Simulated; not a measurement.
# SiRb2F6, a composed functional: a self-consistent calculation at fixed positions

Program: an electronic-structure code (development build), plane waves with its own PAW datasets. The cell is a known structure type with other elements put in, at an estimated volume. It was generated, and needn't be a real material.

## Input

Lengths are in Å, energies in eV and positions fractional. Keys for the starting density, mixing and convergence are left out.

```yaml
crystal:
  lattice:
    - [0.0, 4.380125, 4.380125]
    - [4.380125, 0.0, 4.380125]
    - [4.380125, 4.380125, 0.0]
  atoms:
    - { symbol: Si, position: [0.0, 0.0, 0.0] }
    - { symbol: Rb, position: [0.25, 0.25, 0.25] }
    - { symbol: Rb, position: [0.75, 0.75, 0.75] }
    - { symbol: F, position: [0.79, 0.21, 0.21] }
    - { symbol: F, position: [0.21, 0.79, 0.21] }
    - { symbol: F, position: [0.21, 0.79, 0.79] }
    - { symbol: F, position: [0.79, 0.21, 0.79] }
    - { symbol: F, position: [0.21, 0.21, 0.79] }
    - { symbol: F, position: [0.79, 0.79, 0.21] }
kpoints:
  mp_grid: { grid: [4, 4, 4], shift: [0.0, 0.0, 0.0] }
magnetization:
  spin_polarized: false
scf:
  occupations: { method: fermi_dirac, width: 0.1173 }
  lower_state_search: "off"
hamiltonian:
  pseudopotentials: { kind: paw }
  xc: { exchange: { pbe: 0.36, rpbe: 0.64 }, correlation: lda }
basis:
  ecutwfc: 420
```

## Result

- Free energy: -12205.2987 eV per cell, -1356.1443 eV per atom (its zero depends on the PAW datasets)
- Energy extrapolated to zero smearing: -12205.2987 eV per cell
- Valence electrons: 64
- k-points at the start of the run: 8
- Spin: not polarised

Electrons near each atom are the smooth valence density's integral over a sphere (radii in Å: Si 1.40, Rb 1.40, F 0.96). The spheres may overlap, only waves up to 11 Å⁻¹ are summed, and the values aren't ionic charges.

| Atom | Electrons |
|---|---|
| Si 1 | 5.04 |
| Rb 2 | 7.45 |
| Rb 3 | 7.45 |
| F 4 | 6.74 |
| F 5 | 6.74 |
| F 6 | 6.74 |
| F 7 | 6.74 |
| F 8 | 6.74 |
| F 9 | 6.74 |

Long-wave Fourier components of the smooth valence density, as its integral over the cell times exp(-iG·r), in electrons:

| h k l | d, Å | Re | Im |
|---|---|---|---|
| 0 0 1 | 5.058 | 11.8 | 0.00 |
| 0 1 0 | 5.058 | 11.8 | 0.00 |
| 1 0 0 | 5.058 | 11.8 | 0.00 |
| 1 1 1 | 5.058 | 11.8 | 0.00 |
| 0 1 1 | 4.380 | 4.08 | 0.00 |
| 1 0 1 | 4.380 | 4.08 | 0.00 |
| 1 1 0 | 4.380 | 4.08 | 0.00 |
| 1 2 1 | 3.097 | 1.15 | 0.00 |
| 2 1 1 | 3.097 | 1.15 | 0.00 |
| 0 1 -1 | 3.097 | 1.15 | 0.00 |
| 1 0 -1 | 3.097 | 1.15 | 0.00 |
| 1 1 2 | 3.097 | 1.15 | 0.00 |
| 1 -1 0 | 3.097 | 1.15 | 0.00 |
| 0 1 2 | 2.641 | -1.43 | 0.00 |

This state isn't known to be the ground state.
